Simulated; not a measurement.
# K4Ag2As2, PBE: a self-consistent calculation at fixed positions

Program: an electronic-structure code (development build), plane waves with its own PAW datasets. The cell is strained, with displaced atoms. It was generated, and needn't be a real material.

## Input

Lengths are in Å, energies in eV and positions fractional. Keys for the starting density, mixing and convergence are left out.

```yaml
crystal:
  lattice:
    - [4.926736, 3.805241, -0.008973]
    - [5.104582, -4.030244, 0.011048]
    - [-0.001247, 0.015218, -6.043751]
  atoms:
    - { symbol: K, position: [0.686295, 0.952685, 0.752252] }
    - { symbol: K, position: [0.316395, 0.018746, 0.237027] }
    - { symbol: K, position: [0.940706, 0.70247, 0.237299] }
    - { symbol: K, position: [0.043539, 0.293924, 0.769494] }
    - { symbol: Ag, position: [0.496079, 0.48923, 0.985714] }
    - { symbol: Ag, position: [0.540893, 0.489199, 0.505873] }
    - { symbol: As, position: [0.264661, 0.756235, 0.770891] }
    - { symbol: As, position: [0.77726, 0.251076, 0.246707] }
kpoints:
  mp_grid: { grid: [3, 3, 3], shift: [0.0, 0.0, 0.5] }
magnetization:
  spin_polarized: false
scf:
  occupations: { method: fermi_dirac }
  lower_state_search: "off"
hamiltonian:
  pseudopotentials: { kind: paw }
  xc: pbe
basis:
  ecutwfc: 420
```

## Result

- Free energy: -31047.3904 eV per cell, -3880.9238 eV per atom (its zero depends on the PAW datasets)
- Energy extrapolated to zero smearing: -31047.3903 eV per cell
- Valence electrons: 104
- k-points at the start of the run: 14
- Spin: not polarised

Electrons near each atom are the smooth valence density's integral over a sphere (radii in Å: K 1.40, Ag 1.40, As 1.40). The spheres may overlap, only waves up to 11 Å⁻¹ are summed, and the values aren't ionic charges.

| Atom | Electrons |
|---|---|
| K 1 | 7.86 |
| K 2 | 7.85 |
| K 3 | 7.84 |
| K 4 | 7.84 |
| Ag 5 | 18.18 |
| Ag 6 | 18.11 |
| As 7 | 14.13 |
| As 8 | 14.11 |

Long-wave Fourier components of the smooth valence density, as the integral over the cell of the density times exp(-iG·r), in electrons:

| h k l | d, Å | Re | Im |
|---|---|---|---|
| 0 1 0 | 6.310 | -23.4 | -1.07 |
| 0 0 1 | 6.044 | 4.23 | 2.03 |
| 1 0 0 | 6.040 | -24.2 | 4.51 |
| 1 1 0 | 5.012 | 41.8 | -6.70 |
| 0 1 -1 | 4.374 | 15.1 | 2.52 |
| 0 1 1 | 4.355 | -14.4 | -0.42 |
| 1 0 1 | 4.280 | 16.8 | -10.9 |
| 1 0 -1 | 4.264 | -15.9 | -1.20 |
| 1 -1 0 | 3.915 | 3.20 | -2.53 |
| 1 1 -1 | 3.858 | 1.44 | 1.60 |
| 1 1 1 | 3.857 | 0.36 | 4.86 |
| 1 -1 1 | 3.293 | -21.0 | 5.96 |
| 1 -1 -1 | 3.278 | 18.8 | 1.47 |
| 0 2 0 | 3.155 | 5.81 | 6.02 |

This state isn't known to be the ground state.
